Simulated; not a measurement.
# Au12Hf4, PBE: a self-consistent calculation at fixed positions

Program: an electronic-structure code (development build), plane waves with its own PAW datasets. The cell is disordered. It was generated, and needn't be a real material.

## Input

Lengths are in Å, energies in eV and positions fractional. Keys for the starting density, mixing and convergence are left out.

```yaml
crystal:
  lattice:
    - [6.644087, 0.267802, 0.532809]
    - [-0.223054, 7.409813, 0.664643]
    - [1.830677, -0.266046, 6.340728]
  atoms:
    - { symbol: Au, position: [0.362782, 0.162892, 0.517931] }
    - { symbol: Au, position: [0.171441, 0.257149, 0.90172] }
    - { symbol: Au, position: [0.195322, 0.724406, 0.180985] }
    - { symbol: Au, position: [0.461814, 0.951043, 0.206561] }
    - { symbol: Au, position: [0.369989, 0.945677, 0.858639] }
    - { symbol: Au, position: [0.501662, 0.35018, 0.984445] }
    - { symbol: Au, position: [0.786808, 0.127323, 0.771978] }
    - { symbol: Au, position: [0.8899, 0.530943, 0.178152] }
    - { symbol: Au, position: [0.141723, 0.30165, 0.295522] }
    - { symbol: Au, position: [0.237962, 0.632273, 0.797308] }
    - { symbol: Au, position: [0.976427, 0.56363, 0.541405] }
    - { symbol: Au, position: [0.069009, 0.977927, 0.452498] }
    - { symbol: Hf, position: [0.442545, 0.520866, 0.372573] }
    - { symbol: Hf, position: [0.680285, 0.693693, 0.920512] }
    - { symbol: Hf, position: [0.783756, 0.170651, 0.221125] }
    - { symbol: Hf, position: [0.682285, 0.820216, 0.47948] }
kpoints:
  mp_grid: { grid: [3, 3, 3], shift: [0.5, 0.0, 0.5] }
magnetization:
  spin_polarized: false
scf:
  occupations: { method: fermi_dirac }
  lower_state_search: "off"
hamiltonian:
  pseudopotentials: { kind: paw }
  xc: pbe
basis:
  ecutwfc: 420
```

## Result

- Free energy: -220673.4269 eV per cell, -13792.0892 eV per atom (its zero depends on the PAW datasets)
- Energy extrapolated to zero smearing: -220673.2481 eV per cell
- Valence electrons: 332
- k-points at the start of the run: 14
- Spin: not polarised

Electrons near each atom are the smooth valence density's integral over a sphere (radii in Å: Au 1.40, Hf 1.40). The spheres may overlap, only waves up to 11 Å⁻¹ are summed, and the values aren't ionic charges.

| Atom | Electrons |
|---|---|
| Au 1 | 18.25 |
| Au 2 | 18.15 |
| Au 3 | 18.38 |
| Au 4 | 18.33 |
| Au 5 | 18.16 |
| Au 6 | 18.10 |
| Au 7 | 17.90 |
| Au 8 | 18.20 |
| Au 9 | 18.34 |
| Au 10 | 17.98 |
| Au 11 | 18.09 |
| Au 12 | 18.22 |
| Hf 13 | 24.01 |
| Hf 14 | 23.91 |
| Hf 15 | 23.93 |
| Hf 16 | 23.99 |

Long-wave Fourier components of the smooth valence density, as its integral over the cell times exp(-iG·r), in electrons:

| h k l | d, Å | Re | Im |
|---|---|---|---|
| 0 1 0 | 7.438 | -3.21 | 4.63 |
| 1 0 0 | 6.246 | -17.8 | -10.0 |
| 0 0 1 | 6.181 | -1.21 | -35.5 |
| 1 0 1 | 5.453 | -13.6 | -3.33 |
| 0 1 1 | 4.834 | -22.3 | 1.72 |
| 1 1 0 | 4.794 | -25.2 | -4.84 |
| 1 -1 0 | 4.773 | -1.32 | 21.7 |
| 0 1 -1 | 4.678 | -2.03 | -18.9 |
| 1 1 1 | 4.469 | 8.34 | -28.0 |
| 1 -1 1 | 4.329 | -21.5 | 6.66 |
| 1 0 -1 | 3.780 | -19.2 | 7.19 |
| 0 2 0 | 3.719 | -11.4 | -35.1 |
| 1 -1 -1 | 3.394 | -26.3 | -14.4 |
| 1 1 -1 | 3.346 | 12.0 | -3.15 |

This state isn't known to be the ground state.
